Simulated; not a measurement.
# Ir3PrGa2, PBE: a self-consistent calculation at fixed positions

Program: an electronic-structure code (development build), plane waves with its own PAW datasets. The cell is a known structure type with other elements put in, then strained and with its atoms displaced. It was generated, and needn't be a real material.

## Input

Lengths are in Å, energies in eV and positions fractional. Keys for the starting density, mixing and convergence are left out.

```yaml
crystal:
  lattice:
    - [4.723948, 8.263929, 0.088654]
    - [-4.679476, 8.238253, 0.058658]
    - [0.013829, 0.03921, 4.357996]
  atoms:
    - { symbol: Ir, position: [0.460259, 0.524959, 0.475408] }
    - { symbol: Ir, position: [0.489103, 0.995138, 0.461094] }
    - { symbol: Ir, position: [0.998617, 0.521709, 0.477815] }
    - { symbol: Pr, position: [0.025418, 0.993748, 0.016196] }
    - { symbol: Ga, position: [0.31833, 0.329024, 0.972206] }
    - { symbol: Ga, position: [0.672715, 0.647168, 0.01214] }
kpoints:
  mp_grid: { grid: [3, 3, 4], shift: [0.5, 0.5, 0.5] }
magnetization:
  spin_polarized: false
scf:
  occupations: { method: fermi_dirac }
  lower_state_search: "off"
hamiltonian:
  pseudopotentials: { kind: paw }
  xc: pbe
basis:
  ecutwfc: 420
```

## Result

- Free energy: -50286.1196 eV per cell, -8381.0199 eV per atom (its zero depends on the PAW datasets)
- Energy extrapolated to zero smearing: -50285.3736 eV per cell
- Valence electrons: 90
- k-points at the start of the run: 18
- Spin: not polarised

Electrons near each atom are the smooth valence density's integral over a sphere (radii in Å: Ir 1.40, Pr 1.40, Ga 1.40). The spheres may overlap, only waves up to 11 Å⁻¹ are summed, and the values aren't ionic charges.

| Atom | Electrons |
|---|---|
| Ir 1 | 15.32 |
| Ir 2 | 15.32 |
| Ir 3 | 15.32 |
| Pr 4 | 10.26 |
| Ga 5 | 11.39 |
| Ga 6 | 11.39 |

Long-wave Fourier components of the smooth valence density, as its integral over the cell times exp(-iG·r), in electrons:

| h k l | d, Å | Re | Im |
|---|---|---|---|
| 1 1 0 | 8.250 | -17.2 | -0.71 |
| 1 0 0 | 8.188 | -15.1 | -6.98 |
| 0 1 0 | 8.151 | -17.6 | 4.60 |
| 2 1 0 | 4.759 | 16.9 | -0.32 |
| 1 2 0 | 4.737 | 16.1 | -1.26 |
| 1 -1 0 | 4.702 | 15.4 | 0.08 |
| 0 0 1 | 4.357 | -9.75 | -6.79 |
| 2 2 0 | 4.125 | 35.3 | -2.25 |
| 2 0 0 | 4.094 | 31.0 | 4.74 |
| 0 2 0 | 4.075 | 35.9 | -7.12 |
| 1 1 1 | 3.882 | 6.51 | -2.20 |
| 1 0 1 | 3.870 | 11.1 | 4.35 |
| 0 1 1 | 3.848 | 11.1 | -4.78 |
| 0 1 -1 | 3.837 | 5.49 | -3.71 |

This state isn't known to be the ground state.
